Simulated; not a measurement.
# Lu4Te4Rh4Zn2Ga2, a composed functional: a self-consistent calculation at fixed positions

Program: an electronic-structure code (development build), plane waves with its own PAW datasets. The cell is a stack of two films. It was generated, and needn't be a real material.

## Input

Lengths are in Å, energies in eV and positions fractional. Keys for the starting density, mixing and convergence are left out.

```yaml
crystal:
  lattice:
    - [4.39269, 0.001512, -0.027639]
    - [2.195036, -3.750188, -0.075041]
    - [-0.140887, 0.360346, 22.264184]
  atoms:
    - { symbol: Lu, position: [0.311854, 0.286655, 0.124321] }
    - { symbol: Lu, position: [0.678786, 0.606942, 0.279698] }
    - { symbol: Lu, position: [0.969031, 0.034527, 0.446131] }
    - { symbol: Lu, position: [0.36177, 0.329872, 0.59633] }
    - { symbol: Te, position: [0.625724, 0.675474, 0.043121] }
    - { symbol: Te, position: [0.985486, 0.964811, 0.201051] }
    - { symbol: Te, position: [0.352864, 0.297606, 0.356917] }
    - { symbol: Te, position: [0.645856, 0.64615, 0.522661] }
    - { symbol: Rh, position: [0.524076, 0.797677, 0.790467] }
    - { symbol: Rh, position: [0.933197, 0.084348, 0.955738] }
    - { symbol: Rh, position: [0.874655, 0.089777, 0.71492] }
    - { symbol: Rh, position: [0.259671, 0.395128, 0.8735] }
    - { symbol: Zn, position: [0.546498, 0.798632, 0.664409] }
    - { symbol: Zn, position: [0.940818, 0.070784, 0.83209] }
    - { symbol: Ga, position: [0.205383, 0.420539, 0.752863] }
    - { symbol: Ga, position: [0.577555, 0.775886, 0.915318] }
kpoints:
  mp_grid: { grid: [5, 5, 1], shift: [0.0, 0.5, 0.5] }
magnetization:
  spin_polarized: false
scf:
  occupations: { method: fermi_dirac }
  lower_state_search: "off"
hamiltonian:
  pseudopotentials: { kind: paw }
  xc: { exchange: pbe, correlation: lda }
basis:
  ecutwfc: 420
```

## Result

- Free energy: -127580.0690 eV per cell, -7973.7543 eV per atom (its zero depends on the PAW datasets)
- Energy extrapolated to zero smearing: -127579.9348 eV per cell
- Valence electrons: 282
- k-points at the start of the run: 13
- Spin: not polarised

Electrons near each atom are the smooth valence density's integral over a sphere (radii in Å: Lu 1.40, Te 1.40, Rh 1.40, Zn 1.40, Ga 1.40). The spheres may overlap, only waves up to 11 Å⁻¹ are summed, and the values aren't ionic charges.

| Atom | Electrons |
|---|---|
| Lu 1 | 22.83 |
| Lu 2 | 22.85 |
| Lu 3 | 22.84 |
| Lu 4 | 22.90 |
| Te 5 | 14.22 |
| Te 6 | 14.35 |
| Te 7 | 14.30 |
| Te 8 | 14.37 |
| Rh 9 | 16.28 |
| Rh 10 | 16.06 |
| Rh 11 | 16.22 |
| Rh 12 | 16.22 |
| Zn 13 | 11.40 |
| Zn 14 | 11.51 |
| Ga 15 | 12.17 |
| Ga 16 | 12.12 |

Long-wave Fourier components of the smooth valence density, as its integral over the cell times exp(-iG·r), in electrons:

| h k l | d, Å | Re | Im |
|---|---|---|---|
| 0 0 1 | 22.254 | 3.48 | 24.1 |
| 0 0 2 | 11.127 | -16.6 | 8.34 |
| 0 0 3 | 7.418 | -15.1 | 2.73 |
| 0 0 4 | 5.564 | -4.14 | -0.63 |
| 0 0 5 | 4.451 | -13.8 | 3.25 |
| 1 0 0 | 3.792 | -18.8 | 2.05 |
| 1 1 0 | 3.788 | -6.87 | -7.86 |
| 1 1 -1 | 3.752 | -4.58 | -6.64 |
| 0 1 0 | 3.749 | 5.31 | -15.9 |
| 1 0 1 | 3.741 | 10.3 | -10.6 |
| 1 0 -1 | 3.735 | -5.67 | 3.11 |
| 1 1 1 | 3.718 | -17.5 | -8.75 |
| 0 1 -1 | 3.717 | 2.85 | -5.29 |
| 0 0 6 | 3.709 | -23.0 | 25.9 |

This state isn't known to be the ground state.
